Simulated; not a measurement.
# CaSb2O6, r2SCAN: a self-consistent calculation at fixed positions

Program: an electronic-structure code (development build), plane waves with its own PAW datasets. The cell is strained, with displaced atoms. It was generated, and needn't be a real material.

## Input

Lengths are in Å, energies in eV and positions fractional. Keys for the starting density, mixing and convergence are left out.

```yaml
crystal:
  lattice:
    - [5.071318, 0.08525, 0.084543]
    - [-2.461831, 4.318928, -0.014519]
    - [0.08102, 0.03071, 5.035571]
  atoms:
    - { symbol: Ca, position: [0.993836, 0.985424, 0.00114] }
    - { symbol: Sb, position: [0.320933, 0.660908, 0.51085] }
    - { symbol: Sb, position: [0.658129, 0.318807, 0.51521] }
    - { symbol: O, position: [0.376068, 0.006516, 0.29677] }
    - { symbol: O, position: [0.988073, 0.360002, 0.288571] }
    - { symbol: O, position: [0.622665, 0.612744, 0.29102] }
    - { symbol: O, position: [0.984021, 0.626339, 0.711014] }
    - { symbol: O, position: [0.641735, 0.999887, 0.716099] }
    - { symbol: O, position: [0.371061, 0.357598, 0.710027] }
kpoints:
  mp_grid: { grid: [4, 4, 4], shift: [0.0, 0.0, 0.5] }
magnetization:
  spin_polarized: false
scf:
  occupations: { method: fermi_dirac }
  lower_state_search: "off"
hamiltonian:
  pseudopotentials: { kind: paw }
  xc: r2scan
basis:
  ecutwfc: 500
```

## Result

- Free energy: -18233.1218 eV per cell, -2025.9024 eV per atom (its zero depends on the PAW datasets)
- Energy extrapolated to zero smearing: -18233.1218 eV per cell
- Valence electrons: 76
- k-points at the start of the run: 32
- Spin: not polarised

Electrons near each atom are the smooth valence density's integral over a sphere (radii in Å: Ca 1.40, Sb 1.40, O 0.95). The spheres may overlap, only waves up to 11 Å⁻¹ are summed, and the values aren't ionic charges.

| Atom | Electrons |
|---|---|
| Ca 1 | 8.50 |
| Sb 2 | 14.28 |
| Sb 3 | 14.93 |
| O 4 | 5.90 |
| O 5 | 5.86 |
| O 6 | 5.87 |
| O 7 | 5.92 |
| O 8 | 5.90 |
| O 9 | 5.96 |

Long-wave Fourier components of the smooth valence density, as the integral over the cell of the density times exp(-iG·r), in electrons:

| h k l | d, Å | Re | Im |
|---|---|---|---|
| 0 0 1 | 5.033 | -23.9 | 1.89 |
| 1 0 0 | 4.446 | -7.63 | 0.80 |
| 0 1 0 | 4.359 | -7.14 | -1.24 |
| 1 -1 0 | 4.319 | -7.87 | -1.25 |
| 1 0 1 | 3.391 | 15.8 | 0.48 |
| 0 1 1 | 3.314 | 15.5 | 1.04 |
| 1 -1 1 | 3.314 | 17.0 | -0.18 |
| 1 0 -1 | 3.277 | 16.6 | 1.20 |
| 0 1 -1 | 3.276 | 15.7 | 1.65 |
| 1 -1 -1 | 3.243 | 16.1 | 0.52 |
| 1 1 0 | 2.558 | 8.78 | 2.33 |
| 2 -1 0 | 2.534 | 8.06 | 0.62 |
| 0 0 2 | 2.517 | -1.11 | -1.94 |
| 1 -2 0 | 2.486 | 8.19 | -0.58 |

This state isn't known to be the ground state.
